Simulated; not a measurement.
# K2Zn2As, r2SCAN with spin-orbit coupling: a self-consistent calculation at fixed positions

Program: an electronic-structure code (development build), plane waves with its own PAW datasets. The cell is a crystal's, with a point defect. It was generated, and needn't be a real material.

## Input

Lengths are in Å, energies in eV and positions fractional. Keys for the starting density, mixing and convergence are left out.

```yaml
crystal:
  lattice:
    - [4.31838, -0.045575, 0.130591]
    - [-2.198659, 3.810832, -0.091377]
    - [0.315949, -0.072863, 10.189282]
  atoms:
    - { symbol: K, position: [0.110366, 0.133677, 0.981359] }
    - { symbol: K, position: [0.998237, 0.977499, 0.498354] }
    - { symbol: Zn, position: [0.341466, 0.657905, 0.73157] }
    - { symbol: Zn, position: [0.641454, 0.329879, 0.264304] }
    - { symbol: As, position: [0.580221, 0.24299, 0.72988] }
kpoints:
  mp_grid: { grid: [5, 5, 2], shift: [0.0, 0.5, 0.5] }
magnetization:
  noncollinear: true
  spin_orbit: true
scf:
  occupations: { method: fermi_dirac }
hamiltonian:
  pseudopotentials: { kind: paw_fr }
  xc: r2scan
basis:
  ecutwfc: 500
```

## Result

- Free energy: -14592.6367 eV per cell, -2918.5273 eV per atom (its zero depends on the PAW datasets)
- Energy extrapolated to zero smearing: -14592.5997 eV per cell
- Valence electrons: 57
- k-points at the start of the run: 25
- Spin: spinor wavefunctions, with every site's spin moment under 0.01 μB

Electrons near each atom are the smooth valence density's integral over a sphere (radii in Å: K 1.40, Zn 1.40, As 1.40). The spheres may overlap, only waves up to 11 Å⁻¹ are summed, and the values aren't ionic charges.

| Atom | Electrons |
|---|---|
| K 1 | 7.85 |
| K 2 | 7.85 |
| Zn 3 | 11.31 |
| Zn 4 | 10.89 |
| As 5 | 14.18 |

Long-wave Fourier components of the smooth valence density, as its integral over the cell times exp(-iG·r), in electrons:

| h k l | d, Å | Re | Im |
|---|---|---|---|
| 0 0 1 | 10.174 | -4.28 | 15.2 |
| 0 0 2 | 5.087 | -19.3 | -1.99 |
| 0 1 0 | 3.787 | 0.83 | -15.7 |
| 1 -1 0 | 3.780 | -1.56 | -9.97 |
| 1 0 0 | 3.715 | -10.5 | 1.26 |
| 1 -1 1 | 3.615 | -5.92 | -2.87 |
| 0 1 -1 | 3.564 | 2.93 | -4.16 |
| 1 0 1 | 3.542 | 10.7 | -12.6 |
| 0 1 1 | 3.534 | -4.86 | -3.47 |
| 1 -1 -1 | 3.476 | 8.68 | 7.94 |
| 1 0 -1 | 3.439 | -8.65 | 4.21 |
| 0 0 3 | 3.392 | 9.07 | -8.01 |
| 1 -1 2 | 3.125 | 22.9 | 11.7 |
| 1 0 2 | 3.068 | 26.6 | -4.07 |

This state isn't known to be the ground state.
